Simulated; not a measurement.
# SClC4, a composed functional: a self-consistent calculation at fixed positions

Program: an electronic-structure code (development build), plane waves with its own PAW datasets. The cell is a known structure type with other elements put in, at an estimated volume. It was generated, and needn't be a real material.

## Input

Lengths are in Å, energies in eV and positions fractional. Keys for the starting density, mixing and convergence are left out.

```yaml
crystal:
  lattice:
    - [0.0, 3.463888, 3.463888]
    - [3.463888, 0.0, 3.463888]
    - [3.463888, 3.463888, 0.0]
  atoms:
    - { symbol: S, position: [0.5, 0.5, 0.5] }
    - { symbol: Cl, position: [0.0, 0.0, 0.0] }
    - { symbol: C, position: [0.127, 0.127, 0.127] }
    - { symbol: C, position: [0.619, 0.127, 0.127] }
    - { symbol: C, position: [0.127, 0.127, 0.619] }
    - { symbol: C, position: [0.127, 0.619, 0.127] }
kpoints:
  mp_grid: { grid: [5, 5, 5], shift: [0.0, 0.0, 0.0] }
magnetization:
  spin_polarized: false
scf:
  occupations: { method: fermi_dirac }
  lower_state_search: "off"
hamiltonian:
  pseudopotentials: { kind: paw }
  xc: { exchange: { rpw86: 0.48, rpbe: 0.52 }, correlation: pbe }
basis:
  ecutwfc: 420
```

## Result

- Free energy: -2986.7768 eV per cell, -497.7961 eV per atom (its zero depends on the PAW datasets)
- Energy extrapolated to zero smearing: -2986.7196 eV per cell
- Valence electrons: 29
- k-points at the start of the run: 10
- Spin: not polarised

Electrons near each atom are the smooth valence density's integral over a sphere (radii in Å: S 1.32, Cl 1.28, C 1.06). The spheres may overlap, only waves up to 11 Å⁻¹ are summed, and the values aren't ionic charges.

| Atom | Electrons |
|---|---|
| S 1 | 4.74 |
| Cl 2 | 8.93 |
| C 3 | 3.85 |
| C 4 | 3.85 |
| C 5 | 3.85 |
| C 6 | 3.85 |

Long-wave Fourier components of the smooth valence density, as its integral over the cell times exp(-iG·r), in electrons:

| h k l | d, Å | Re | Im |
|---|---|---|---|
| 0 0 1 | 4.000 | 4.74 | -4.26 |
| 0 1 0 | 4.000 | 4.74 | -4.26 |
| 1 0 0 | 4.000 | 4.74 | -4.26 |
| 1 1 1 | 4.000 | 4.74 | 4.26 |
| 0 1 1 | 3.464 | 6.70 | 0.00 |
| 1 0 1 | 3.464 | 6.70 | 0.00 |
| 1 1 0 | 3.464 | 6.70 | 0.00 |
| 1 2 1 | 2.449 | 3.96 | 0.00 |
| 2 1 1 | 2.449 | 3.96 | 0.00 |
| 0 1 -1 | 2.449 | 3.96 | 0.00 |
| 1 0 -1 | 2.449 | 3.96 | 0.00 |
| 1 1 2 | 2.449 | 3.96 | 0.00 |
| 1 -1 0 | 2.449 | 3.96 | 0.00 |
| 0 1 2 | 2.089 | -1.08 | -1.79 |

This state isn't known to be the ground state.
